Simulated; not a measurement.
# SnNb4Se8, a composed functional: a self-consistent calculation at fixed positions

Program: an electronic-structure code (development build), plane waves with its own PAW datasets. The cell is a known structure type with other elements put in, then strained and with its atoms displaced. It was generated, and needn't be a real material.

## Input

Lengths are in Å, energies in eV and positions fractional. Keys for the starting density, mixing and convergence are left out.

```yaml
crystal:
  lattice:
    - [-0.012567, 5.189487, 5.190018]
    - [5.200111, -0.039674, 5.217125]
    - [5.190515, 5.206998, -0.030077]
  atoms:
    - { symbol: Sn, position: [0.018168, 0.965218, 0.980249] }
    - { symbol: Nb, position: [0.599337, 0.587503, 0.579916] }
    - { symbol: Nb, position: [0.176366, 0.57974, 0.63634] }
    - { symbol: Nb, position: [0.572155, 0.620154, 0.170513] }
    - { symbol: Nb, position: [0.619404, 0.220238, 0.620726] }
    - { symbol: Se, position: [0.322874, 0.372181, 0.373894] }
    - { symbol: Se, position: [0.928237, 0.377908, 0.34715] }
    - { symbol: Se, position: [0.379109, 0.284005, 0.981997] }
    - { symbol: Se, position: [0.294321, 0.915486, 0.384381] }
    - { symbol: Se, position: [0.91315, 0.844852, 0.84596] }
    - { symbol: Se, position: [0.370101, 0.918041, 0.831861] }
    - { symbol: Se, position: [0.904566, 0.89398, 0.342635] }
    - { symbol: Se, position: [0.872654, 0.412914, 0.885865] }
kpoints:
  mp_grid: { grid: [3, 3, 3], shift: [0.0, 0.0, 0.5] }
magnetization:
  spin_polarized: false
scf:
  occupations: { method: fermi_dirac, width: 0.0103 }
  lower_state_search: "off"
hamiltonian:
  pseudopotentials: { kind: paw }
  xc:
    exchange: { pbe: { weight: 1.0, kappa: 0.808, mu: 0.2477 } }
    correlation: pbe
basis:
  ecutwfc: 420
```

## Result

- Free energy: -68198.1543 eV per cell, -5246.0119 eV per atom (its zero depends on the PAW datasets)
- Energy extrapolated to zero smearing: -68198.1534 eV per cell
- Valence electrons: 194
- k-points at the start of the run: 14
- Spin: not polarised

Electrons near each atom are the smooth valence density's integral over a sphere (radii in Å: Sn 1.40, Nb 1.40, Se 1.40). The spheres may overlap, only waves up to 11 Å⁻¹ are summed, and the values aren't ionic charges.

| Atom | Electrons |
|---|---|
| Sn 1 | 13.10 |
| Nb 2 | 11.43 |
| Nb 3 | 11.51 |
| Nb 4 | 11.19 |
| Nb 5 | 11.48 |
| Se 6 | 15.05 |
| Se 7 | 15.21 |
| Se 8 | 15.05 |
| Se 9 | 15.15 |
| Se 10 | 15.54 |
| Se 11 | 15.40 |
| Se 12 | 15.29 |
| Se 13 | 15.19 |

Long-wave Fourier components of the smooth valence density, as its integral over the cell times exp(-iG·r), in electrons:

| h k l | d, Å | Re | Im |
|---|---|---|---|
| 0 1 0 | 6.048 | -4.51 | 3.41 |
| 0 0 1 | 6.034 | -4.23 | 4.56 |
| 1 0 0 | 6.007 | 6.58 | -7.58 |
| 1 1 1 | 5.987 | -14.2 | -3.90 |
| 1 1 0 | 5.218 | 10.0 | -0.40 |
| 1 0 1 | 5.218 | 4.16 | 2.03 |
| 0 1 1 | 5.202 | 9.81 | 3.52 |
| 0 1 -1 | 3.710 | 18.2 | -6.03 |
| 1 -1 0 | 3.692 | 12.6 | -21.9 |
| 1 0 -1 | 3.685 | 12.4 | 6.69 |
| 1 2 1 | 3.683 | 17.5 | 3.29 |
| 1 1 2 | 3.676 | 15.1 | -7.05 |
| 2 1 1 | 3.670 | 11.5 | -4.31 |
| 1 -1 1 | 3.159 | 24.2 | -31.6 |

This state isn't known to be the ground state.
